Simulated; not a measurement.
# Cl6K2Cd, revPBE: a self-consistent calculation at fixed positions

Program: an electronic-structure code (development build), plane waves with its own PAW datasets. The cell is a known structure type with other elements put in, at an estimated volume. It was generated, and needn't be a real material.

## Input

Lengths are in Å, energies in eV and positions fractional. Keys for the starting density, mixing and convergence are left out.

```yaml
crystal:
  lattice:
    - [0.0, 4.960871, 4.960871]
    - [4.960871, 0.0, 4.960871]
    - [4.960871, 4.960871, 0.0]
  atoms:
    - { symbol: Cl, position: [0.764, 0.236, 0.236] }
    - { symbol: Cl, position: [0.236, 0.764, 0.236] }
    - { symbol: Cl, position: [0.236, 0.764, 0.764] }
    - { symbol: Cl, position: [0.764, 0.236, 0.764] }
    - { symbol: Cl, position: [0.236, 0.236, 0.764] }
    - { symbol: Cl, position: [0.764, 0.764, 0.236] }
    - { symbol: K, position: [0.25, 0.25, 0.25] }
    - { symbol: K, position: [0.75, 0.75, 0.75] }
    - { symbol: Cd, position: [0.0, 0.0, 0.0] }
kpoints:
  mp_grid: { grid: [3, 3, 3], shift: [0.0, 0.0, 0.0] }
magnetization:
  spin_polarized: false
scf:
  occupations: { method: fermi_dirac }
  lower_state_search: "off"
hamiltonian:
  pseudopotentials: { kind: paw }
  xc: revpbe
basis:
  ecutwfc: 420
```

## Result

- Free energy: -17843.7096 eV per cell, -1982.6344 eV per atom (its zero depends on the PAW datasets)
- Energy extrapolated to zero smearing: -17843.6115 eV per cell
- Valence electrons: 80
- k-points at the start of the run: 4
- Spin: not polarised

Electrons near each atom are the smooth valence density's integral over a sphere (radii in Å: Cl 1.28, K 1.40, Cd 1.40). The spheres may overlap, only waves up to 11 Å⁻¹ are summed, and the values aren't ionic charges.

| Atom | Electrons |
|---|---|
| Cl 1 | 6.21 |
| Cl 2 | 6.21 |
| Cl 3 | 6.21 |
| Cl 4 | 6.21 |
| Cl 5 | 6.21 |
| Cl 6 | 6.21 |
| K 7 | 7.79 |
| K 8 | 7.79 |
| Cd 9 | 19.26 |

Long-wave Fourier components of the smooth valence density, as its integral over the cell times exp(-iG·r), in electrons:

| h k l | d, Å | Re | Im |
|---|---|---|---|
| 0 0 1 | 5.728 | 20.6 | 0.00 |
| 0 1 0 | 5.728 | 20.6 | 0.00 |
| 1 0 0 | 5.728 | 20.6 | 0.00 |
| 1 1 1 | 5.728 | 20.6 | 0.00 |
| 0 1 1 | 4.961 | 14.1 | 0.00 |
| 1 0 1 | 4.961 | 14.1 | 0.00 |
| 1 1 0 | 4.961 | 14.1 | 0.00 |
| 0 1 -1 | 3.508 | 17.7 | 0.00 |
| 1 0 -1 | 3.508 | 17.7 | 0.00 |
| 1 1 2 | 3.508 | 17.7 | 0.00 |
| 1 2 1 | 3.508 | 17.7 | 0.00 |
| 1 -1 0 | 3.508 | 17.7 | 0.00 |
| 2 1 1 | 3.508 | 17.7 | 0.00 |
| 0 1 2 | 2.991 | 12.7 | 0.00 |

This state isn't known to be the ground state.
